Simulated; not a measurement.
# Te2La2, PBE: a self-consistent calculation at fixed positions

Program: an electronic-structure code (development build), plane waves with its own PAW datasets. The cell is strained, with displaced atoms. It was generated, and needn't be a real material.

## Input

Lengths are in Å, energies in eV and positions fractional. Keys for the starting density, mixing and convergence are left out.

```yaml
crystal:
  lattice:
    - [-3.208897, 0.019109, 3.211626]
    - [3.26626, 0.073897, 3.268989]
    - [0.054788, 6.326194, 0.093006]
  atoms:
    - { symbol: Te, position: [0.949535, 0.05725, 0.471496] }
    - { symbol: Te, position: [0.449333, 0.515883, 0.973119] }
    - { symbol: La, position: [0.997063, 0.034055, 0.014153] }
    - { symbol: La, position: [0.427167, 0.538273, 0.511568] }
kpoints:
  mp_grid: { grid: [4, 4, 3], shift: [0.0, 0.0, 0.0] }
magnetization:
  spin_polarized: false
scf:
  occupations: { method: fermi_dirac }
  lower_state_search: "off"
hamiltonian:
  pseudopotentials: { kind: paw }
  xc: pbe
basis:
  ecutwfc: 420
```

## Result

- Free energy: -26465.7483 eV per cell, -6616.4371 eV per atom (its zero depends on the PAW datasets)
- Energy extrapolated to zero smearing: -26465.6867 eV per cell
- Valence electrons: 54
- k-points at the start of the run: 26
- Spin: not polarised

Electrons near each atom are the smooth valence density's integral over a sphere (radii in Å: Te 1.40, La 1.40). The spheres may overlap, only waves up to 11 Å⁻¹ are summed, and the values aren't ionic charges.

| Atom | Electrons |
|---|---|
| Te 1 | 14.29 |
| Te 2 | 14.30 |
| La 3 | 8.27 |
| La 4 | 8.25 |

Long-wave Fourier components of the smooth valence density, as its integral over the cell times exp(-iG·r), in electrons:

| h k l | d, Å | Re | Im |
|---|---|---|---|
| 0 0 1 | 6.324 | 0.01 | -0.28 |
| 0 1 0 | 4.619 | -0.70 | -3.00 |
| 1 0 0 | 4.540 | 0.71 | -2.91 |
| 0 1 1 | 3.789 | -11.7 | -2.17 |
| 1 0 1 | 3.703 | -9.10 | -8.86 |
| 0 1 -1 | 3.674 | -9.47 | 7.05 |
| 1 0 -1 | 3.673 | -11.9 | 0.15 |
| 1 1 0 | 3.239 | 28.6 | 1.84 |
| 1 -1 0 | 3.237 | 24.8 | 14.3 |
| 0 0 2 | 3.162 | 27.0 | 5.30 |
| 1 1 1 | 2.917 | -0.70 | 0.60 |
| 1 -1 -1 | 2.901 | 1.68 | -3.53 |
| 1 -1 1 | 2.862 | 2.26 | -3.42 |
| 1 1 -1 | 2.850 | 0.33 | 0.99 |

This state isn't known to be the ground state.
